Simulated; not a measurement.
# Tl2WNiO5, a composed functional: a self-consistent calculation at fixed positions

Program: an electronic-structure code (development build), plane waves with its own PAW datasets. The cell is a crystal's, with a point defect. It was generated, and needn't be a real material.

## Input

Lengths are in Å, energies in eV and positions fractional. Keys for the starting density, mixing and convergence are left out.

```yaml
crystal:
  lattice:
    - [-0.028307, 3.774738, 3.8169]
    - [3.774136, 0.025459, 3.763134]
    - [3.801949, 3.748785, -0.002354]
  atoms:
    - { symbol: Tl, position: [0.242367, 0.242915, 0.258101] }
    - { symbol: Tl, position: [0.734476, 0.758825, 0.751408] }
    - { symbol: W, position: [0.002262, 0.984067, 0.000398] }
    - { symbol: Ni, position: [0.505409, 0.493679, 0.495034] }
    - { symbol: O, position: [0.742917, 0.24884, 0.257206] }
    - { symbol: O, position: [0.235929, 0.751495, 0.264647] }
    - { symbol: O, position: [0.246453, 0.758063, 0.759822] }
    - { symbol: O, position: [0.757807, 0.251434, 0.748838] }
    - { symbol: O, position: [0.769056, 0.744572, 0.243812] }
kpoints:
  mp_grid: { grid: [4, 4, 4], shift: [0.0, 0.5, 0.0] }
magnetization:
  spin_polarized: false
scf:
  occupations: { method: fermi_dirac }
  lower_state_search: "off"
hamiltonian:
  pseudopotentials: { kind: paw }
  xc:
    exchange: { pbe: { weight: 1.0, kappa: 0.723, mu: 0.1061 } }
    correlation: pbe
basis:
  ecutwfc: 420
```

## Result

- Free energy: -41287.4706 eV per cell, -4587.4967 eV per atom (its zero depends on the PAW datasets)
- Energy extrapolated to zero smearing: -41287.4152 eV per cell
- Valence electrons: 88
- k-points at the start of the run: 32
- Spin: not polarised

Electrons near each atom are the smooth valence density's integral over a sphere (radii in Å: Tl 1.40, W 1.40, Ni 1.38, O 0.95). The spheres may overlap, only waves up to 11 Å⁻¹ are summed, and the values aren't ionic charges.

| Atom | Electrons |
|---|---|
| Tl 1 | 11.30 |
| Tl 2 | 11.29 |
| W 3 | 14.02 |
| Ni 4 | 18.50 |
| O 5 | 5.69 |
| O 6 | 5.74 |
| O 7 | 5.79 |
| O 8 | 5.74 |
| O 9 | 5.77 |

Long-wave Fourier components of the smooth valence density, as its integral over the cell times exp(-iG·r), in electrons:

| h k l | d, Å | Re | Im |
|---|---|---|---|
| 1 0 0 | 4.407 | -4.85 | 5.64 |
| 0 0 1 | 4.366 | -6.22 | -5.78 |
| 1 1 1 | 4.364 | -4.78 | 5.44 |
| 0 1 0 | 4.324 | -4.62 | 5.56 |
| 0 1 1 | 3.802 | 11.5 | 3.14 |
| 1 1 0 | 3.791 | 21.6 | 0.47 |
| 1 0 1 | 3.749 | 11.5 | -1.28 |
| 1 0 -1 | 2.704 | 27.2 | 0.87 |
| 2 1 1 | 2.684 | 27.1 | 2.63 |
| 1 1 2 | 2.669 | 18.8 | 2.83 |
| 1 -1 0 | 2.669 | 18.6 | -2.05 |
| 1 2 1 | 2.665 | 26.8 | 2.86 |
| 0 1 -1 | 2.647 | 26.6 | 1.15 |
| 2 1 0 | 2.302 | -6.53 | -2.80 |

This state isn't known to be the ground state.
